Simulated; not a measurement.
# Fe6Si2, a composed functional: a self-consistent calculation at fixed positions

Program: an electronic-structure code (development build), plane waves with its own PAW datasets. The cell is a known structure type with other elements put in, then strained and with its atoms displaced. It was generated, and needn't be a real material.

## Input

Lengths are in Å, energies in eV and positions fractional. Keys for the starting density, mixing and convergence are left out.

```yaml
crystal:
  lattice:
    - [5.10444, 0.010318, -0.003448]
    - [-2.543284, 4.428608, 0.003558]
    - [-0.002817, 0.00173, 4.170716]
  atoms:
    - { symbol: Fe, position: [0.798428, 0.659872, 0.257083] }
    - { symbol: Fe, position: [0.193281, 0.880245, 0.760965] }
    - { symbol: Fe, position: [0.254091, 0.113589, 0.278476] }
    - { symbol: Fe, position: [0.198248, 0.386358, 0.745549] }
    - { symbol: Fe, position: [0.784509, 0.059355, 0.258785] }
    - { symbol: Fe, position: [0.759595, 0.875009, 0.767345] }
    - { symbol: Si, position: [0.337366, 0.625824, 0.191125] }
    - { symbol: Si, position: [0.625295, 0.32643, 0.754718] }
kpoints:
  mp_grid: { grid: [2, 2, 3], shift: [0, 0, 0] }
magnetization:
  spin_polarized: false
scf:
  occupations: { method: fermi_dirac }
hamiltonian:
  pseudopotentials: { kind: paw }
  xc:
    exchange: pbe
    correlation: pbe
    exx: { coeff: 0.179, omega: 0.251 }
basis:
  ecutwfc: 420
```

## Result

The hybrid ran on the mesh above. Its free energy and density were then corrected to a 4×4×4 mesh, by adding the change that a PBE run showed between the two meshes.

- Free energy: -28139.5577 eV per cell, -3517.4447 eV per atom (its zero depends on the PAW datasets)
- Valence electrons: 104
- k-points at the start of the run: 8
- Spin: not polarised

Electrons near each atom are the smooth valence density's integral over a sphere (radii in Å: Fe 1.40, Si 1.40). The spheres may overlap, only waves up to 11 Å⁻¹ are summed, and the values aren't ionic charges.

| Atom | Electrons |
|---|---|
| Fe 1 | 16.42 |
| Fe 2 | 16.26 |
| Fe 3 | 16.24 |
| Fe 4 | 16.21 |
| Fe 5 | 16.44 |
| Fe 6 | 16.40 |
| Si 7 | 3.92 |
| Si 8 | 3.62 |

Long-wave Fourier components of the smooth valence density, as its integral over the cell times exp(-iG·r), in electrons:

| h k l | d, Å | Re | Im |
|---|---|---|---|
| 0 1 0 | 4.434 | 22.3 | 7.24 |
| 1 0 0 | 4.432 | 13.8 | 0.21 |
| 1 -1 0 | 4.416 | 24.2 | 1.65 |
| 0 0 1 | 4.171 | -0.86 | 0.29 |
| 0 1 1 | 3.039 | -9.04 | -2.11 |
| 1 0 -1 | 3.038 | -19.9 | -1.11 |
| 0 1 -1 | 3.037 | 8.06 | 8.24 |
| 1 0 1 | 3.036 | 19.4 | 3.95 |
| 1 -1 -1 | 3.035 | 10.7 | 6.05 |
| 1 -1 1 | 3.030 | -12.9 | -2.92 |
| 1 1 0 | 2.562 | -16.7 | 7.03 |
| 1 -2 0 | 2.553 | -12.4 | -4.00 |
| 2 -1 0 | 2.552 | -14.2 | 6.28 |
| 0 2 0 | 2.217 | 6.08 | 3.76 |

This state isn't known to be the ground state.
